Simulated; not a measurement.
# Cr2F6, r2SCAN +U: a self-consistent calculation at fixed positions

Program: an electronic-structure code (development build), plane waves with its own PAW datasets. The cell matches entry 2102659 of the Crystallography Open Database, at 0.963 times its volume per atom.

## Input

Lengths are in Å, energies in eV and positions fractional. Keys for the starting density, mixing and convergence are left out.

```yaml
crystal:
  lattice:
    - [2.28456195, 1.31899689, 4.33325577]
    - [-2.28456195, 1.31899689, 4.33325577]
    - [0.0, -2.6379839, 4.33325577]
  atoms:
    - { symbol: Cr, position: [0.0, 0.0, 0.0] }
    - { symbol: Cr, position: [0.5, 0.5, 0.5] }
    - { symbol: F, position: [0.909, 0.591, 0.25] }
    - { symbol: F, position: [0.25, 0.909, 0.591] }
    - { symbol: F, position: [0.591, 0.25, 0.909] }
    - { symbol: F, position: [0.091, 0.409, 0.75] }
    - { symbol: F, position: [0.75, 0.091, 0.409] }
    - { symbol: F, position: [0.409, 0.75, 0.091] }
kpoints:
  mp_grid: { grid: [5, 5, 5], shift: [0.0, 0.0, 0.0] }
magnetization:
  spin_polarized: true
scf:
  occupations: { method: fermi_dirac }
hamiltonian:
  pseudopotentials: { kind: paw }
  xc: r2scan
  hubbard:
    projectors: all-electron-ortho-atomic
    sites: [{ species: Cr, l: d, u: 7.44, j: 0.57 }]
basis:
  ecutwfc: 500
```

## Result

- Free energy: -11624.6944 eV per cell, -1453.0868 eV per atom (its zero depends on the PAW datasets)
- Energy extrapolated to zero smearing: -11624.6944 eV per cell
- Valence electrons: 70
- k-points at the start of the run: 63 (the crystal's symmetry wasn't imposed)
- Spin: collinear
- Total spin moment of the cell: about -6.0 μB

Electrons near each atom are the smooth valence density's integral over a sphere (radii in Å: Cr 1.40, F 0.96). The spheres may overlap, only waves up to 11 Å⁻¹ are summed, and the values aren't ionic charges. The spin moments are the program's own, from other spheres that don't overlap.

| Atom | Electrons | Spin moment, μB |
|---|---|---|
| Cr 1 | 14.77 | -2.37 |
| Cr 2 | 14.77 | -2.37 |
| F 3 | 6.87 | -0.02 |
| F 4 | 6.87 | -0.02 |
| F 5 | 6.87 | -0.02 |
| F 6 | 6.87 | -0.02 |
| F 7 | 6.87 | -0.02 |
| F 8 | 6.87 | -0.02 |

Long-wave Fourier components of the smooth valence density, as its integral over the cell times exp(-iG·r), in electrons:

| h k l | d, Å | Re | Im |
|---|---|---|---|
| 1 1 0 | 3.380 | 20.4 | 0.00 |
| 0 1 1 | 3.380 | 20.4 | 0.00 |
| 1 0 1 | 3.380 | 20.4 | 0.00 |
| 1 2 1 | 2.511 | 15.3 | 0.00 |
| 2 1 1 | 2.511 | 15.3 | 0.00 |
| 1 1 2 | 2.511 | 15.3 | 0.00 |
| 0 1 -1 | 2.285 | 1.32 | 0.00 |
| 1 0 -1 | 2.285 | 1.32 | 0.00 |
| 1 -1 0 | 2.285 | 1.32 | 0.00 |
| 2 2 2 | 2.167 | -11.9 | 0.00 |
| 1 2 0 | 2.021 | 21.1 | 0.00 |
| 2 1 0 | 2.021 | -21.1 | 0.00 |
| 0 1 2 | 2.021 | 21.1 | 0.00 |
| 1 0 2 | 2.021 | -21.1 | 0.00 |

This state isn't known to be the ground state.
